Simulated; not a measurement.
# PrBi, a composed functional: a self-consistent calculation at fixed positions

Program: an electronic-structure code (development build), plane waves with its own PAW datasets. The cell is a known structure type with other elements put in, then strained and with its atoms displaced. It was generated, and needn't be a real material.

## Input

Lengths are in Å, energies in eV and positions fractional. Keys for the starting density, mixing and convergence are left out.

```yaml
crystal:
  lattice:
    - [-0.004011, 3.128869, 3.114712]
    - [3.156615, -0.023053, 3.133754]
    - [3.160473, 3.15177, -0.026911]
  atoms:
    - { symbol: Pr, position: [0.986836, 0.0165, 0.98705] }
    - { symbol: Bi, position: [0.565588, 0.475819, 0.492864] }
kpoints:
  mp_grid: { grid: [5, 5, 5], shift: [0.0, 0.0, 0.0] }
magnetization:
  spin_polarized: false
scf:
  occupations: { method: tetrahedron }
  lower_state_search: "off"
hamiltonian:
  pseudopotentials: { kind: paw }
  xc: { exchange: pbe, correlation: pbe }
basis:
  ecutwfc: 420
```

## Result

- Free energy: -19331.6669 eV per cell, -9665.8334 eV per atom (its zero depends on the PAW datasets)
- Valence electrons: 28
- k-points at the start of the run: 63
- Spin: not polarised

Electrons near each atom are the smooth valence density's integral over a sphere (radii in Å: Pr 1.40, Bi 1.40). The spheres may overlap, only waves up to 11 Å⁻¹ are summed, and the values aren't ionic charges.

| Atom | Electrons |
|---|---|
| Pr 1 | 10.47 |
| Bi 2 | 13.12 |

Long-wave Fourier components of the smooth valence density, as its integral over the cell times exp(-iG·r), in electrons:

| h k l | d, Å | Re | Im |
|---|---|---|---|
| 0 0 1 | 3.658 | -2.50 | 0.15 |
| 0 1 0 | 3.652 | -2.41 | -2.20 |
| 1 0 0 | 3.623 | -1.71 | 4.41 |
| 1 1 1 | 3.616 | -2.27 | 2.47 |
| 0 1 1 | 3.160 | 14.2 | 1.51 |
| 1 0 1 | 3.152 | 13.6 | -2.03 |
| 1 1 0 | 3.137 | 13.9 | -2.26 |
| 0 1 -1 | 2.240 | 8.48 | -0.05 |
| 1 -1 0 | 2.232 | 7.66 | -2.19 |
| 1 1 2 | 2.232 | 8.40 | -0.42 |
| 1 0 -1 | 2.229 | 7.98 | -2.31 |
| 1 2 1 | 2.224 | 8.46 | -0.47 |
| 2 1 1 | 2.207 | 7.33 | -2.56 |
| 1 0 2 | 1.908 | -1.64 | 1.72 |

This state isn't known to be the ground state.
